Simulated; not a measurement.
# Ge, PBE: a self-consistent calculation at fixed positions

Program: an electronic-structure code (development build), plane waves with its own PAW datasets. The system is an isolated atom, molecule or cluster in a periodic box.

## Input

Lengths are in Å, energies in eV and positions fractional. Keys for the starting density, mixing and convergence are left out.

```yaml
crystal:
  lattice:
    - [8.45364, 0.0, 0.0]
    - [0.0, 9.321169, 0.0]
    - [0.0, 0.0, 8.950797]
  atoms:
    - { symbol: Ge, position: [0.183146, 0.073682, 0.021836] }
kpoints:
  mp_grid: { grid: [1, 1, 1], shift: [0.0, 0.0, 0.0] }
magnetization:
  spin_polarized: false
scf:
  occupations: { method: fermi_dirac }
  lower_state_search: "off"
hamiltonian:
  pseudopotentials: { kind: paw }
  xc: pbe
basis:
  ecutwfc: 420
```

## Result

- Free energy: -4290.8408 eV per cell, -4290.8408 eV per atom (its zero depends on the PAW datasets)
- Energy extrapolated to zero smearing: -4290.6499 eV per cell
- Valence electrons: 14
- k-points at the start of the run: 1
- Spin: not polarised

Electrons near each atom are the smooth valence density's integral over a sphere (radii in Å: Ge 1.40). The spheres may overlap, only waves up to 11 Å⁻¹ are summed, and the values aren't ionic charges.

| Atom | Electrons |
|---|---|
| Ge 1 | 12.31 |

Long-wave Fourier components of the smooth valence density, as its integral over the cell times exp(-iG·r), in electrons:

| h k l | d, Å | Re | Im |
|---|---|---|---|
| 0 1 0 | 9.321 | 11.9 | -5.92 |
| 0 0 1 | 8.951 | 13.1 | -1.81 |
| 1 0 0 | 8.454 | 5.35 | -12.0 |
| 0 1 1 | 6.456 | 10.4 | -7.10 |
| 0 1 -1 | 6.456 | 11.9 | -4.02 |
| 1 1 0 | 6.262 | -0.54 | -12.5 |
| 1 -1 0 | 6.262 | 9.66 | -7.93 |
| 1 0 1 | 6.146 | 3.47 | -12.0 |
| 1 0 -1 | 6.146 | 6.58 | -10.6 |
| 1 1 1 | 5.131 | -2.13 | -11.7 |
| 1 1 -1 | 5.131 | 1.12 | -11.9 |
| 1 -1 1 | 5.131 | 8.09 | -8.75 |
| 1 -1 -1 | 5.131 | 10.2 | -6.23 |
| 0 2 0 | 4.661 | 6.95 | -9.24 |

This state isn't known to be the ground state.
